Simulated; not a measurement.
# Ba2TiO3, PBE0: a self-consistent calculation at fixed positions

Program: an electronic-structure code (development build), plane waves with its own PAW datasets. The cell is a known structure type with other elements put in, at an estimated volume. It was generated, and needn't be a real material.

## Input

Lengths are in Å, energies in eV and positions fractional. Keys for the starting density, mixing and convergence are left out.

```yaml
crystal:
  lattice:
    - [0.0, 0.0, 3.797308]
    - [0.0, -4.038636, 0.0]
    - [6.599903, 2.019318, -1.898654]
  atoms:
    - { symbol: Ba, position: [0.3539, 0.3539, 0.7078] }
    - { symbol: Ba, position: [0.6461, 0.6461, 0.2922] }
    - { symbol: Ti, position: [0.0, 0.0, 0.0], spin: 1.0 }
    - { symbol: O, position: [0.0, 0.5, 0.0] }
    - { symbol: O, position: [0.1519, 0.1519, 0.3038] }
    - { symbol: O, position: [0.8481, 0.8481, 0.6962] }
kpoints:
  mp_grid: { grid: [3, 3, 2], shift: [0, 0, 0] }
magnetization:
  spin_polarized: true
scf:
  occupations: { method: fermi_dirac }
hamiltonian:
  pseudopotentials: { kind: paw }
  xc: pbe0
basis:
  ecutwfc: 420
```

## Result

The hybrid ran on the mesh above. Its free energy and density were then corrected to a 5×5×3 mesh, by adding the change that a PBE run showed between the two meshes.

- Free energy: -16116.1687 eV per cell, -2686.0281 eV per atom (its zero depends on the PAW datasets)
- Valence electrons: 50
- k-points at the start of the run: 10
- Spin: collinear, with every site's spin moment under 0.01 μB

Electrons near each atom are the smooth valence density's integral over a sphere (radii in Å: Ba 1.40, Ti 1.40, O 0.95). The spheres may overlap, only waves up to 11 Å⁻¹ are summed, and the values aren't ionic charges.

| Atom | Electrons |
|---|---|
| Ba 1 | 7.46 |
| Ba 2 | 7.46 |
| Ti 3 | 11.30 |
| O 4 | 5.76 |
| O 5 | 5.70 |
| O 6 | 5.70 |

Long-wave Fourier components of the smooth valence density, as its integral over the cell times exp(-iG·r), in electrons:

| h k l | d, Å | Re | Im |
|---|---|---|---|
| 0 0 1 | 6.600 | 8.48 | 0.00 |
| 0 1 0 | 3.862 | 3.36 | 0.00 |
| 0 1 -1 | 3.862 | 3.36 | 0.00 |
| 1 0 0 | 3.649 | 13.3 | 0.00 |
| 1 0 -1 | 3.649 | 13.3 | 0.00 |
| 0 0 2 | 3.300 | -2.03 | 0.00 |
| 0 1 1 | 2.975 | 0.23 | 0.00 |
| 0 1 -2 | 2.975 | 0.23 | 0.00 |
| 1 0 1 | 2.875 | 8.53 | 0.00 |
| 1 0 -2 | 2.875 | 8.54 | 0.00 |
| 1 1 -1 | 2.767 | 16.9 | 0.00 |
| 1 -1 0 | 2.767 | 16.9 | 0.00 |
| 1 1 0 | 2.551 | -1.93 | 0.00 |
| 1 -1 1 | 2.551 | -1.93 | 0.00 |

This state isn't known to be the ground state. A hybrid can settle in a wrong state on a partly filled d or f shell, so these values are doubtful.
